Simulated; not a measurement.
# Ag2Be4, PBE: a self-consistent calculation at fixed positions

Program: an electronic-structure code (development build), plane waves with its own PAW datasets. The cell is a crystal's, with a point defect. It was generated, and needn't be a real material.

## Input

Lengths are in Å, energies in eV and positions fractional. Keys for the starting density, mixing and convergence are left out.

```yaml
crystal:
  lattice:
    - [-0.005866, 3.1915, 2.946499]
    - [3.339412, -0.115224, 3.055857]
    - [3.248299, 3.209745, -0.02411]
  atoms:
    - { symbol: Ag, position: [0.010223, 0.958248, 0.044613] }
    - { symbol: Be, position: [0.223333, 0.270727, 0.289282] }
    - { symbol: Ag, position: [0.635893, 0.611507, 0.637602] }
    - { symbol: Be, position: [0.178245, 0.638943, 0.565844] }
    - { symbol: Be, position: [0.665745, 0.570745, 0.132662] }
    - { symbol: Be, position: [0.589559, 0.173545, 0.62313] }
kpoints:
  mp_grid: { grid: [5, 5, 5], shift: [0.5, 0.5, 0.5] }
magnetization:
  spin_polarized: false
scf:
  occupations: { method: gaussian, width: 0.0111 }
  lower_state_search: "off"
hamiltonian:
  pseudopotentials: { kind: paw }
  xc: pbe
basis:
  ecutwfc: 420
```

## Result

- Free energy: -15549.5784 eV per cell, -2591.5964 eV per atom (its zero depends on the PAW datasets)
- Energy extrapolated to zero smearing: -15549.5783 eV per cell
- Valence electrons: 46
- k-points at the start of the run: 63
- Spin: not polarised

Electrons near each atom are the smooth valence density's integral over a sphere (radii in Å: Ag 1.40, Be 1.31). The spheres may overlap, only waves up to 11 Å⁻¹ are summed, and the values aren't ionic charges.

| Atom | Electrons |
|---|---|
| Ag 1 | 18.40 |
| Be 2 | 1.79 |
| Ag 3 | 18.82 |
| Be 4 | 2.52 |
| Be 5 | 2.36 |
| Be 6 | 2.37 |

Long-wave Fourier components of the smooth valence density, as its integral over the cell times exp(-iG·r), in electrons:

| h k l | d, Å | Re | Im |
|---|---|---|---|
| 0 1 0 | 3.796 | 1.69 | 12.5 |
| 0 0 1 | 3.658 | 3.32 | 6.35 |
| 1 0 0 | 3.619 | 4.13 | 9.36 |
| 1 1 1 | 3.619 | 23.0 | 7.13 |
| 0 1 1 | 3.295 | 13.1 | -12.6 |
| 1 0 1 | 3.255 | 10.3 | -16.9 |
| 1 1 0 | 3.010 | 12.5 | -9.56 |
| 1 -1 0 | 2.349 | 19.6 | -4.92 |
| 1 1 2 | 2.283 | -0.16 | -2.10 |
| 0 1 -1 | 2.258 | 17.9 | 6.52 |
| 1 2 1 | 2.252 | 0.25 | 1.61 |
| 1 0 -1 | 2.194 | 18.5 | 2.29 |
| 2 1 1 | 2.165 | 0.27 | -0.10 |
| 0 2 1 | 2.007 | 13.5 | 8.34 |

This state isn't known to be the ground state.
